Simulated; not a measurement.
# FeSe2F8, r2SCAN: a self-consistent calculation at fixed positions

Program: an electronic-structure code (development build), plane waves with its own PAW datasets. The cell is a known structure type with other elements put in, at an estimated volume. It was generated, and needn't be a real material.

## Input

Lengths are in Å, energies in eV and positions fractional. Keys for the starting density, mixing and convergence are left out.

```yaml
crystal:
  lattice:
    - [-1.982433, 3.468718, 3.869204]
    - [3.964866, 0.0, 0.0]
    - [1.982433, 3.468718, -3.869204]
  atoms:
    - { symbol: Fe, position: [0.0, 0.0, 0.0] }
    - { symbol: Se, position: [0.381, 0.881, 0.619] }
    - { symbol: Se, position: [0.619, 0.119, 0.381] }
    - { symbol: F, position: [0.683, 0.0, 0.683] }
    - { symbol: F, position: [0.317, 0.0, 0.317] }
    - { symbol: F, position: [0.264, 0.434, 0.736] }
    - { symbol: F, position: [0.264, 0.094, 0.736] }
    - { symbol: F, position: [0.736, 0.906, 0.264] }
    - { symbol: F, position: [0.736, 0.566, 0.264] }
    - { symbol: F, position: [0.901, 0.401, 0.099] }
    - { symbol: F, position: [0.099, 0.599, 0.901] }
kpoints:
  mp_grid: { grid: [4, 5, 4], shift: [0.5, 0.0, 0.5] }
magnetization:
  spin_polarized: false
scf:
  occupations: { method: gaussian, width: 0.272 }
  lower_state_search: "off"
hamiltonian:
  pseudopotentials: { kind: paw }
  xc: r2scan
basis:
  ecutwfc: 500
```

## Result

- Free energy: -21851.5869 eV per cell, -1986.5079 eV per atom (its zero depends on the PAW datasets)
- Energy extrapolated to zero smearing: -21851.4651 eV per cell
- Valence electrons: 104
- k-points at the start of the run: 26
- Spin: not polarised

Electrons near each atom are the smooth valence density's integral over a sphere (radii in Å: Fe 1.40, Se 1.40, F 0.96). The spheres may overlap, only waves up to 11 Å⁻¹ are summed, and the values aren't ionic charges.

| Atom | Electrons |
|---|---|
| Fe 1 | 15.77 |
| Se 2 | 21.51 |
| Se 3 | 21.51 |
| F 4 | 7.35 |
| F 5 | 7.35 |
| F 6 | 7.38 |
| F 7 | 7.38 |
| F 8 | 7.38 |
| F 9 | 7.38 |
| F 10 | 6.99 |
| F 11 | 6.99 |

Long-wave Fourier components of the smooth valence density, as its integral over the cell times exp(-iG·r), in electrons:

| h k l | d, Å | Re | Im |
|---|---|---|---|
| 0 0 1 | 5.166 | -2.84 | 0.00 |
| 1 0 0 | 5.166 | -2.84 | 0.00 |
| 1 0 -1 | 3.869 | 7.39 | 0.00 |
| 0 1 0 | 3.529 | 30.6 | 0.00 |
| 1 -1 -1 | 3.529 | 30.6 | 0.00 |
| 1 0 1 | 3.469 | 62.9 | 0.00 |
| 0 1 1 | 3.442 | -16.4 | 0.00 |
| 1 -1 0 | 3.442 | -16.4 | 0.00 |
| 0 0 2 | 2.583 | -10.5 | 0.00 |
| 2 0 0 | 2.583 | -10.5 | 0.00 |
| 0 1 -1 | 2.572 | -7.47 | 0.00 |
| 1 1 0 | 2.572 | -7.47 | 0.00 |
| 1 -1 -2 | 2.572 | -7.47 | 0.00 |
| 2 -1 -1 | 2.572 | -7.47 | 0.00 |

This state isn't known to be the ground state.
